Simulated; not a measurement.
# GeCd3, r2SCAN: a self-consistent calculation at fixed positions

Program: an electronic-structure code (development build), plane waves with its own PAW datasets. The cell is a known structure type with other elements put in, at an estimated volume. It was generated, and needn't be a real material.

## Input

Lengths are in Å, energies in eV and positions fractional. Keys for the starting density, mixing and convergence are left out.

```yaml
crystal:
  lattice:
    - [4.488057, 0.0, 0.0]
    - [0.0, 4.488057, 0.0]
    - [0.0, 0.0, 4.488057]
  atoms:
    - { symbol: Ge, position: [0.0, 0.0, 0.0] }
    - { symbol: Cd, position: [0.0, 0.5, 0.5] }
    - { symbol: Cd, position: [0.5, 0.0, 0.5] }
    - { symbol: Cd, position: [0.5, 0.5, 0.0] }
kpoints:
  mp_grid: { grid: [4, 4, 4], shift: [0.5, 0.5, 0.5] }
magnetization:
  spin_polarized: false
scf:
  occupations: { method: fermi_dirac }
  lower_state_search: "off"
hamiltonian:
  pseudopotentials: { kind: paw }
  xc: r2scan
basis:
  ecutwfc: 500
```

## Result

- Free energy: -29106.8758 eV per cell, -7276.7190 eV per atom (its zero depends on the PAW datasets)
- Energy extrapolated to zero smearing: -29106.8495 eV per cell
- Valence electrons: 74
- k-points at the start of the run: 4
- Spin: not polarised

Electrons near each atom are the smooth valence density's integral over a sphere (radii in Å: Ge 1.40, Cd 1.40). The spheres may overlap, only waves up to 11 Å⁻¹ are summed, and the values aren't ionic charges.

| Atom | Electrons |
|---|---|
| Ge 1 | 12.61 |
| Cd 2 | 18.70 |
| Cd 3 | 18.70 |
| Cd 4 | 18.70 |

Long-wave Fourier components of the smooth valence density, as its integral over the cell times exp(-iG·r), in electrons:

| h k l | d, Å | Re | Im |
|---|---|---|---|
| 0 0 1 | 4.488 | -4.85 | 0.00 |
| 0 1 0 | 4.488 | -4.85 | 0.00 |
| 1 0 0 | 4.488 | -4.85 | 0.00 |
| 0 1 1 | 3.174 | -4.00 | 0.00 |
| 0 1 -1 | 3.174 | -4.00 | 0.00 |
| 1 0 1 | 3.174 | -4.00 | 0.00 |
| 1 0 -1 | 3.174 | -4.00 | 0.00 |
| 1 1 0 | 3.174 | -4.00 | 0.00 |
| 1 -1 0 | 3.174 | -4.00 | 0.00 |
| 1 1 1 | 2.591 | 44.9 | 0.00 |
| 1 1 -1 | 2.591 | 44.9 | 0.00 |
| 1 -1 1 | 2.591 | 44.9 | 0.00 |
| 1 -1 -1 | 2.591 | 44.9 | 0.00 |
| 0 0 2 | 2.244 | 39.5 | 0.00 |

This state isn't known to be the ground state.
